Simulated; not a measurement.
# MnSbPd2, LDA +U: a self-consistent calculation at fixed positions

Program: an electronic-structure code (development build), plane waves with its own PAW datasets. The cell matches entry 1539371 of the Crystallography Open Database, at 0.972 times its volume per atom.

## Input

Lengths are in Å, energies in eV and positions fractional. Keys for the starting density, mixing and convergence are left out.

```yaml
crystal:
  lattice:
    - [0.0, 3.17935684, 3.17935684]
    - [3.17935684, 0.0, 3.17935684]
    - [3.17935684, 3.17935684, 0.0]
  atoms:
    - { symbol: Mn, position: [0.0, 0.0, 0.0] }
    - { symbol: Sb, position: [0.5, 0.5, 0.5] }
    - { symbol: Pd, position: [0.25, 0.25, 0.25] }
    - { symbol: Pd, position: [0.75, 0.75, 0.75] }
kpoints:
  mp_grid: { grid: [5, 5, 5], shift: [0.0, 0.0, 0.0] }
magnetization:
  spin_polarized: true
scf:
  occupations: { method: gaussian, width: 0.0289 }
hamiltonian:
  pseudopotentials: { kind: paw }
  xc: lda
  hubbard:
    projectors: all-electron-ortho-atomic
    sites: [{ species: Mn, l: d, u_eff: 6.09 }]
basis:
  ecutwfc: 420
```

## Result

- Free energy: -23865.3602 eV per cell, -5966.3401 eV per atom (its zero depends on the PAW datasets)
- Energy extrapolated to zero smearing: -23865.3598 eV per cell
- Valence electrons: 66
- k-points at the start of the run: 63 (the crystal's symmetry wasn't imposed)
- Spin: collinear
- Total spin moment of the cell: about 4.7 μB

Electrons near each atom are the smooth valence density's integral over a sphere (radii in Å: Mn 1.40, Sb 1.40, Pd 1.40). The spheres may overlap, only waves up to 11 Å⁻¹ are summed, and the values aren't ionic charges. The spin moments are the program's own, from other spheres that don't overlap.

| Atom | Electrons | Spin moment, μB |
|---|---|---|
| Mn 1 | 14.09 | 4.47 |
| Sb 2 | 13.31 | -0.02 |
| Pd 3 | 17.49 | 0.05 |
| Pd 4 | 17.49 | 0.05 |

Eigenvalues of the Hubbard occupation matrices (spin up; spin down):

- Mn 1 3d: 0.99 0.99 0.99 0.99 0.99; 0.03 0.03 0.09 0.09 0.09

Long-wave Fourier components of the smooth valence density, as its integral over the cell times exp(-iG·r), in electrons:

| h k l | d, Å | Re | Im |
|---|---|---|---|
| 0 0 1 | 3.671 | 1.16 | 0.00 |
| 0 1 0 | 3.671 | 1.16 | 0.00 |
| 1 0 0 | 3.671 | 1.16 | 0.00 |
| 1 1 1 | 3.671 | 1.16 | 0.00 |
| 0 1 1 | 3.179 | -4.49 | 0.00 |
| 1 0 1 | 3.179 | -4.49 | 0.00 |
| 1 1 0 | 3.179 | -4.49 | 0.00 |
| 1 2 1 | 2.248 | 32.4 | 0.00 |
| 2 1 1 | 2.248 | 32.4 | 0.00 |
| 0 1 -1 | 2.248 | 32.4 | 0.00 |
| 1 0 -1 | 2.248 | 32.4 | 0.00 |
| 1 1 2 | 2.248 | 32.4 | 0.00 |
| 1 -1 0 | 2.248 | 32.4 | 0.00 |
| 1 2 0 | 1.917 | 1.65 | 0.00 |

This state isn't known to be the ground state.
